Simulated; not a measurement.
# Si4Se4Zr4, PBE: a self-consistent calculation at fixed positions

Program: an electronic-structure code (development build), plane waves with its own PAW datasets. The cell is a crystal's, with a point defect. It was generated, and needn't be a real material. It carries a charge of +1 e.

## Input

Lengths are in Å, energies in eV and positions fractional. Keys for the starting density, mixing and convergence are left out.

```yaml
crystal:
  lattice:
    - [7.266033, -0.371531, -0.063216]
    - [-0.185765, 3.683918, 0.036025]
    - [3.560102, -0.102662, 8.180187]
  atoms:
    - { symbol: Si, position: [0.994704, 0.971076, 0.985673] }
    - { symbol: Si, position: [0.4884, 0.047149, 0.016776] }
    - { symbol: Si, position: [0.251796, 0.504606, 0.986983] }
    - { symbol: Se, position: [0.756535, 0.487017, 0.979359] }
    - { symbol: Si, position: [0.434926, 0.00673, 0.609166] }
    - { symbol: Se, position: [0.980233, 0.949421, 0.626377] }
    - { symbol: Se, position: [0.299565, 0.493924, 0.377824] }
    - { symbol: Se, position: [0.816315, 0.532147, 0.375142] }
    - { symbol: Zr, position: [0.115905, 0.984004, 0.253653] }
    - { symbol: Zr, position: [0.639409, 0.005222, 0.280127] }
    - { symbol: Zr, position: [0.157905, 0.546084, 0.71316] }
    - { symbol: Zr, position: [0.629261, 0.554413, 0.719879] }
kpoints:
  mp_grid: { grid: [3, 5, 3], shift: [0.5, 0.0, 0.5] }
magnetization:
  spin_polarized: false
scf:
  occupations: { method: fermi_dirac, width: 0.0749 }
  lower_state_search: "off"
hamiltonian:
  pseudopotentials: { kind: paw }
  xc: pbe
total_charge: 1
basis:
  ecutwfc: 420
```

## Result

- Free energy: -41175.0643 eV per cell, -3431.2554 eV per atom (its zero depends on the PAW datasets)
- Energy extrapolated to zero smearing: -41175.0314 eV per cell
- Valence electrons: 127
- k-points at the start of the run: 23
- Spin: not polarised

Electrons near each atom are the smooth valence density's integral over a sphere (radii in Å: Si 1.40, Se 1.40, Zr 1.40). The spheres may overlap, only waves up to 11 Å⁻¹ are summed, and the values aren't ionic charges.

| Atom | Electrons |
|---|---|
| Si 1 | 3.42 |
| Si 2 | 3.39 |
| Si 3 | 3.41 |
| Se 4 | 15.24 |
| Si 5 | 3.54 |
| Se 6 | 15.33 |
| Se 7 | 15.14 |
| Se 8 | 15.36 |
| Zr 9 | 10.12 |
| Zr 10 | 10.06 |
| Zr 11 | 10.36 |
| Zr 12 | 9.98 |

Long-wave Fourier components of the smooth valence density, as the integral over the cell of the density times exp(-iG·r), in electrons:

| h k l | d, Å | Re | Im |
|---|---|---|---|
| 0 0 1 | 8.210 | -16.4 | -6.23 |
| 1 0 0 | 6.662 | 13.3 | 11.1 |
| 1 0 1 | 6.584 | -7.65 | 16.1 |
| 1 0 -1 | 4.400 | -6.29 | 4.77 |
| 1 0 2 | 4.332 | -5.07 | -0.39 |
| 0 0 2 | 4.105 | -10.9 | 11.0 |
| 0 1 0 | 3.669 | -20.5 | 9.70 |
| 2 0 1 | 3.619 | 2.00 | 8.54 |
| 0 1 1 | 3.373 | -6.17 | -7.99 |
| 1 -1 0 | 3.360 | 11.1 | -12.7 |
| 2 0 0 | 3.331 | -18.5 | -5.11 |
| 0 1 -1 | 3.327 | 3.44 | -3.67 |
| 1 -1 1 | 3.327 | -7.06 | -2.65 |
| 2 0 2 | 3.292 | -21.1 | -6.19 |

This state isn't known to be the ground state.
